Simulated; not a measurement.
# As3Sn4, PBE with spin-orbit coupling: a self-consistent calculation at fixed positions

Program: an electronic-structure code (development build), plane waves with its own PAW datasets. The cell is strained, with displaced atoms. It was generated, and needn't be a real material.

## Input

Lengths are in Å, energies in eV and positions fractional. Keys for the starting density, mixing and convergence are left out.

```yaml
crystal:
  lattice:
    - [0.657156, -4.020489, 0.04264]
    - [0.018023, 2.108194, -3.532007]
    - [12.372297, 0.09859, -0.004623]
  atoms:
    - { symbol: As, position: [0.988552, 0.976517, 0.015518] }
    - { symbol: Sn, position: [0.700312, 0.857756, 0.427998] }
    - { symbol: Sn, position: [0.314773, 0.165181, 0.571567] }
    - { symbol: Sn, position: [0.404164, 0.717495, 0.857816] }
    - { symbol: Sn, position: [0.591194, 0.317044, 0.13493] }
    - { symbol: As, position: [0.111513, 0.554794, 0.280562] }
    - { symbol: As, position: [0.858032, 0.410009, 0.719808] }
kpoints:
  mp_grid: { grid: [5, 5, 2], shift: [0.0, 0.5, 0.0] }
magnetization:
  noncollinear: true
  spin_orbit: true
scf:
  occupations: { method: gaussian, width: 0.0659 }
hamiltonian:
  pseudopotentials: { kind: paw_fr }
  xc: pbe
basis:
  ecutwfc: 420
```

## Result

- Free energy: -38673.9863 eV per cell, -5524.8552 eV per atom (its zero depends on the PAW datasets)
- Energy extrapolated to zero smearing: -38673.9824 eV per cell
- Valence electrons: 101
- k-points at the start of the run: 26
- Spin: spinor wavefunctions, with every site's spin moment under 0.01 μB

Electrons near each atom are the smooth valence density's integral over a sphere (radii in Å: As 1.40, Sn 1.40). The spheres may overlap, only waves up to 11 Å⁻¹ are summed, and the values aren't ionic charges.

| Atom | Electrons |
|---|---|
| As 1 | 14.03 |
| Sn 2 | 12.22 |
| Sn 3 | 12.21 |
| Sn 4 | 12.11 |
| Sn 5 | 12.21 |
| As 6 | 13.91 |
| As 7 | 13.96 |

Long-wave Fourier components of the smooth valence density, as its integral over the cell times exp(-iG·r), in electrons:

| h k l | d, Å | Re | Im |
|---|---|---|---|
| 0 0 1 | 12.161 | 2.09 | -1.05 |
| 0 0 2 | 6.080 | -0.98 | -2.68 |
| 0 0 3 | 4.053 | 2.50 | -4.66 |
| 1 -1 0 | 3.549 | -4.25 | -0.89 |
| 0 1 0 | 3.509 | -3.95 | -0.72 |
| 1 -1 1 | 3.488 | 2.72 | -4.57 |
| 1 0 1 | 3.477 | 3.90 | -2.68 |
| 0 1 1 | 3.469 | 4.52 | 3.61 |
| 1 0 0 | 3.435 | 4.68 | 2.35 |
| 1 -1 -1 | 3.331 | 2.00 | 0.90 |
| 0 1 -1 | 3.283 | -1.18 | 1.88 |
| 1 0 2 | 3.259 | -2.19 | -0.61 |
| 1 -1 2 | 3.186 | 5.58 | -5.77 |
| 0 1 2 | 3.185 | 4.30 | 2.34 |

This state isn't known to be the ground state.
